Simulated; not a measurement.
# Ti2Mg2, a composed functional: a self-consistent calculation at fixed positions

Program: an electronic-structure code (development build), plane waves with its own PAW datasets. The cell is a known structure type with other elements put in, at an estimated volume. It was generated, and needn't be a real material.

## Input

Lengths are in Å, energies in eV and positions fractional. Keys for the starting density, mixing and convergence are left out.

```yaml
crystal:
  lattice:
    - [4.596007, 0.0, 0.0]
    - [0.0, 5.558419, 0.0]
    - [0.027831, 0.0, 4.831621]
  atoms:
    - { symbol: Ti, position: [0.0, 0.182, 0.25] }
    - { symbol: Ti, position: [0.0, 0.818, 0.75] }
    - { symbol: Mg, position: [0.5, 0.68, 0.25] }
    - { symbol: Mg, position: [0.5, 0.32, 0.75] }
kpoints:
  mp_grid: { grid: [4, 3, 4], shift: [0.5, 0.5, 0.0] }
magnetization:
  spin_polarized: false
scf:
  occupations: { method: fermi_dirac }
  lower_state_search: "off"
hamiltonian:
  pseudopotentials: { kind: paw }
  xc: { exchange: { pbe: 0.22, rpw86: 0.78 }, correlation: lyp }
basis:
  ecutwfc: 420
```

## Result

- Free energy: -8894.9431 eV per cell, -2223.7358 eV per atom (its zero depends on the PAW datasets)
- Energy extrapolated to zero smearing: -8894.7609 eV per cell
- Valence electrons: 44
- k-points at the start of the run: 16
- Spin: not polarised

Electrons near each atom are the smooth valence density's integral over a sphere (radii in Å: Ti 1.40, Mg 1.40). The spheres may overlap, only waves up to 11 Å⁻¹ are summed, and the values aren't ionic charges.

| Atom | Electrons |
|---|---|
| Ti 1 | 10.43 |
| Ti 2 | 10.43 |
| Mg 3 | 8.78 |
| Mg 4 | 8.78 |

Long-wave Fourier components of the smooth valence density, as its integral over the cell times exp(-iG·r), in electrons:

| h k l | d, Å | Re | Im |
|---|---|---|---|
| 0 1 0 | 5.558 | 0.98 | 0.00 |
| 1 0 0 | 4.596 | 2.12 | 0.00 |
| 0 1 1 | 3.647 | -1.06 | 0.00 |
| 0 1 -1 | 3.647 | 1.06 | 0.00 |
| 1 1 0 | 3.542 | 13.3 | 0.00 |
| 1 -1 0 | 3.542 | 13.3 | 0.00 |
| 1 1 1 | 2.863 | -25.1 | 0.00 |
| 1 -1 1 | 2.863 | 25.1 | 0.00 |
| 1 1 -1 | 2.851 | 25.0 | 0.00 |
| 1 -1 -1 | 2.851 | -25.0 | 0.00 |
| 0 2 0 | 2.779 | -17.5 | 0.00 |
| 0 0 2 | 2.416 | -24.6 | 0.00 |
| 0 2 1 | 2.409 | -18.8 | 0.00 |
| 0 2 -1 | 2.409 | 18.8 | 0.00 |

This state isn't known to be the ground state.
